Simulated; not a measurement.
# Pr3Yb3Pt3, a composed functional: a self-consistent calculation at fixed positions

Program: an electronic-structure code (development build), plane waves with its own PAW datasets. The cell is a known structure type with other elements put in, at an estimated volume. It was generated, and needn't be a real material.

## Input

Lengths are in Å, energies in eV and positions fractional. Keys for the starting density, mixing and convergence are left out.

```yaml
crystal:
  lattice:
    - [7.853289, 0.0, 0.0]
    - [-3.926645, 6.801152, 0.0]
    - [0.0, 0.0, 4.307545]
  atoms:
    - { symbol: Pr, position: [0.5862, 0.0, 0.0] }
    - { symbol: Pr, position: [0.4138, 0.4138, 0.0] }
    - { symbol: Pr, position: [0.0, 0.5862, 0.0] }
    - { symbol: Yb, position: [0.2391, 0.0, 0.5] }
    - { symbol: Yb, position: [0.7609, 0.7609, 0.5] }
    - { symbol: Yb, position: [0.0, 0.2391, 0.5] }
    - { symbol: Pt, position: [0.0, 0.0, 0.0] }
    - { symbol: Pt, position: [0.6667, 0.3333, 0.5] }
    - { symbol: Pt, position: [0.3333, 0.6667, 0.5] }
kpoints:
  mp_grid: { grid: [3, 3, 4], shift: [0.0, 0.0, 0.5] }
magnetization:
  spin_polarized: false
scf:
  occupations: { method: fermi_dirac, width: 0.0158 }
  lower_state_search: standard
hamiltonian:
  pseudopotentials: { kind: paw }
  xc: { exchange: r2scan, correlation: pbe }
basis:
  ecutwfc: 500
```

## Result

- Free energy: -99860.5327 eV per cell, -11095.6147 eV per atom (its zero depends on the PAW datasets)
- Energy extrapolated to zero smearing: -99860.5227 eV per cell
- Valence electrons: 165
- k-points at the start of the run: 8
- Spin: not polarised

Electrons near each atom are the smooth valence density's integral over a sphere (radii in Å: Pr 1.40, Yb 1.40, Pt 1.40). The spheres may overlap, only waves up to 11 Å⁻¹ are summed, and the values aren't ionic charges.

| Atom | Electrons |
|---|---|
| Pr 1 | 10.38 |
| Pr 2 | 10.38 |
| Pr 3 | 10.38 |
| Yb 4 | 22.17 |
| Yb 5 | 22.17 |
| Yb 6 | 22.17 |
| Pt 7 | 17.15 |
| Pt 8 | 16.98 |
| Pt 9 | 16.98 |

Long-wave Fourier components of the smooth valence density, as its integral over the cell times exp(-iG·r), in electrons:

| h k l | d, Å | Re | Im |
|---|---|---|---|
| 0 1 0 | 6.801 | 17.3 | 0.00 |
| 1 0 0 | 6.801 | 17.3 | 0.00 |
| 1 -1 0 | 6.801 | 17.2 | 0.00 |
| 0 0 1 | 4.308 | -47.7 | 0.00 |
| 1 1 0 | 3.927 | 14.6 | -20.3 |
| 1 -2 0 | 3.927 | 14.6 | -20.3 |
| 2 -1 0 | 3.927 | 14.6 | 20.3 |
| 0 1 1 | 3.639 | -0.15 | 0.00 |
| 0 1 -1 | 3.639 | -0.15 | 0.00 |
| 1 0 1 | 3.639 | -0.15 | 0.00 |
| 1 0 -1 | 3.639 | -0.15 | 0.00 |
| 1 -1 1 | 3.639 | -0.14 | 0.00 |
| 1 -1 -1 | 3.639 | -0.14 | 0.00 |
| 0 2 0 | 3.401 | -4.65 | 0.00 |

This state isn't known to be the ground state.
